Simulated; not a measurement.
# PtCs2Cl6, HSE06: a self-consistent calculation at fixed positions

Program: an electronic-structure code (development build), plane waves with its own PAW datasets. The cell is strained, with displaced atoms. It was generated, and needn't be a real material.

## Input

Lengths are in Å, energies in eV and positions fractional. Keys for the starting density, mixing and convergence are left out.

```yaml
crystal:
  lattice:
    - [0.04571, 4.988214, 4.957906]
    - [5.009815, 0.001069, 5.002547]
    - [4.937304, 4.960344, 0.073581]
  atoms:
    - { symbol: Pt, position: [0.004985, 0.016312, 0.987939] }
    - { symbol: Cs, position: [0.248931, 0.26659, 0.23735] }
    - { symbol: Cs, position: [0.745173, 0.762591, 0.751345] }
    - { symbol: Cl, position: [0.76715, 0.233512, 0.217595] }
    - { symbol: Cl, position: [0.269483, 0.734278, 0.218156] }
    - { symbol: Cl, position: [0.21952, 0.755374, 0.779898] }
    - { symbol: Cl, position: [0.778094, 0.231215, 0.746862] }
    - { symbol: Cl, position: [0.243423, 0.207747, 0.770847] }
    - { symbol: Cl, position: [0.790657, 0.764706, 0.224557] }
kpoints:
  mp_grid: { grid: [2, 2, 2], shift: [0, 0, 0] }
magnetization:
  spin_polarized: false
scf:
  occupations: { method: fermi_dirac }
hamiltonian:
  pseudopotentials: { kind: paw }
  xc: hse06
basis:
  ecutwfc: 420
```

## Result

The hybrid ran on the mesh above. Its free energy and density were then corrected to a 3×3×3 mesh, by adding the change that a PBE run showed between the two meshes.

- Free energy: -30368.2835 eV per cell, -3374.2537 eV per atom (its zero depends on the PAW datasets)
- Valence electrons: 78
- k-points at the start of the run: 8
- Spin: not polarised

Electrons near each atom are the smooth valence density's integral over a sphere (radii in Å: Pt 1.40, Cs 1.40, Cl 1.28). The spheres may overlap, only waves up to 11 Å⁻¹ are summed, and the values aren't ionic charges.

| Atom | Electrons |
|---|---|
| Pt 1 | 17.37 |
| Cs 2 | 6.71 |
| Cs 3 | 6.71 |
| Cl 4 | 6.35 |
| Cl 5 | 6.20 |
| Cl 6 | 6.27 |
| Cl 7 | 6.24 |
| Cl 8 | 6.45 |
| Cl 9 | 6.30 |

Long-wave Fourier components of the smooth valence density, as the integral over the cell of the density times exp(-iG·r), in electrons:

| h k l | d, Å | Re | Im |
|---|---|---|---|
| 1 1 1 | 5.769 | 19.8 | -0.65 |
| 0 1 0 | 5.767 | 18.1 | -1.21 |
| 1 0 0 | 5.698 | 18.9 | -0.67 |
| 0 0 1 | 5.655 | 20.7 | 1.29 |
| 1 0 1 | 4.974 | 13.9 | 0.00 |
| 0 1 1 | 4.950 | 13.8 | 3.24 |
| 1 1 0 | 4.942 | 14.2 | -0.51 |
| 1 2 1 | 3.540 | 11.8 | -3.16 |
| 1 -1 0 | 3.518 | 11.6 | 2.27 |
| 2 1 1 | 3.516 | 11.9 | 1.41 |
| 1 1 2 | 3.499 | 12.1 | -1.96 |
| 0 1 -1 | 3.495 | 11.5 | -3.50 |
| 1 0 -1 | 3.456 | 11.7 | -2.81 |
| 0 2 1 | 3.008 | 9.18 | -1.39 |

This state isn't known to be the ground state.
